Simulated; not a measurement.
# O3Sn2K2, a composed functional: a self-consistent calculation at fixed positions

Program: an electronic-structure code (development build), plane waves with its own PAW datasets. The cell is strained, with displaced atoms. It was generated, and needn't be a real material.

## Input

Lengths are in Å, energies in eV and positions fractional. Keys for the starting density, mixing and convergence are left out.

```yaml
crystal:
  lattice:
    - [3.149954, 1.806249, 4.9179]
    - [-3.198662, 1.890558, 4.91792]
    - [0.04866, -3.491862, 4.843567]
  atoms:
    - { symbol: O, position: [0.985322, 0.967556, 0.559713] }
    - { symbol: O, position: [0.48614, 0.007531, 0.014818] }
    - { symbol: O, position: [0.008502, 0.473671, 0.018901] }
    - { symbol: Sn, position: [0.246807, 0.205591, 0.215071] }
    - { symbol: Sn, position: [0.751761, 0.737616, 0.741485] }
    - { symbol: K, position: [0.004542, 0.034195, 0.976797] }
    - { symbol: K, position: [0.506419, 0.508543, 0.521854] }
kpoints:
  mp_grid: { grid: [4, 4, 4], shift: [0.5, 0.5, 0.5] }
magnetization:
  spin_polarized: false
scf:
  occupations: { method: fermi_dirac, width: 0.0901 }
  lower_state_search: "off"
hamiltonian:
  pseudopotentials: { kind: paw }
  xc: { exchange: r2scan, correlation: pbe }
basis:
  ecutwfc: 500
```

## Result

- Free energy: -16868.5525 eV per cell, -2409.7932 eV per atom (its zero depends on the PAW datasets)
- Energy extrapolated to zero smearing: -16868.5525 eV per cell
- Valence electrons: 64
- k-points at the start of the run: 32
- Spin: not polarised

Electrons near each atom are the smooth valence density's integral over a sphere (radii in Å: O 0.95, Sn 1.40, K 1.40). The spheres may overlap, only waves up to 11 Å⁻¹ are summed, and the values aren't ionic charges.

| Atom | Electrons |
|---|---|
| O 1 | 5.65 |
| O 2 | 5.83 |
| O 3 | 5.68 |
| Sn 4 | 12.95 |
| Sn 5 | 12.11 |
| K 6 | 7.84 |
| K 7 | 7.82 |

Long-wave Fourier components of the smooth valence density, as its integral over the cell times exp(-iG·r), in electrons:

| h k l | d, Å | Re | Im |
|---|---|---|---|
| 0 1 0 | 5.191 | 7.56 | -0.88 |
| 1 0 0 | 5.085 | 5.94 | -0.26 |
| 0 0 1 | 4.971 | 7.61 | 3.03 |
| 1 1 1 | 4.892 | -20.5 | 0.48 |
| 1 0 1 | 4.383 | -12.8 | -2.60 |
| 1 1 0 | 4.375 | -13.1 | -5.18 |
| 0 1 1 | 4.315 | -11.9 | -7.94 |
| 1 -1 0 | 3.173 | 22.6 | -1.99 |
| 0 1 -1 | 3.140 | 23.3 | -4.36 |
| 1 2 1 | 3.075 | 19.0 | 5.09 |
| 1 0 -1 | 3.069 | 22.5 | -5.14 |
| 2 1 1 | 3.054 | 20.5 | 3.44 |
| 1 1 2 | 2.985 | 18.6 | 4.43 |
| 1 -1 1 | 2.706 | -12.4 | 5.29 |

This state isn't known to be the ground state.
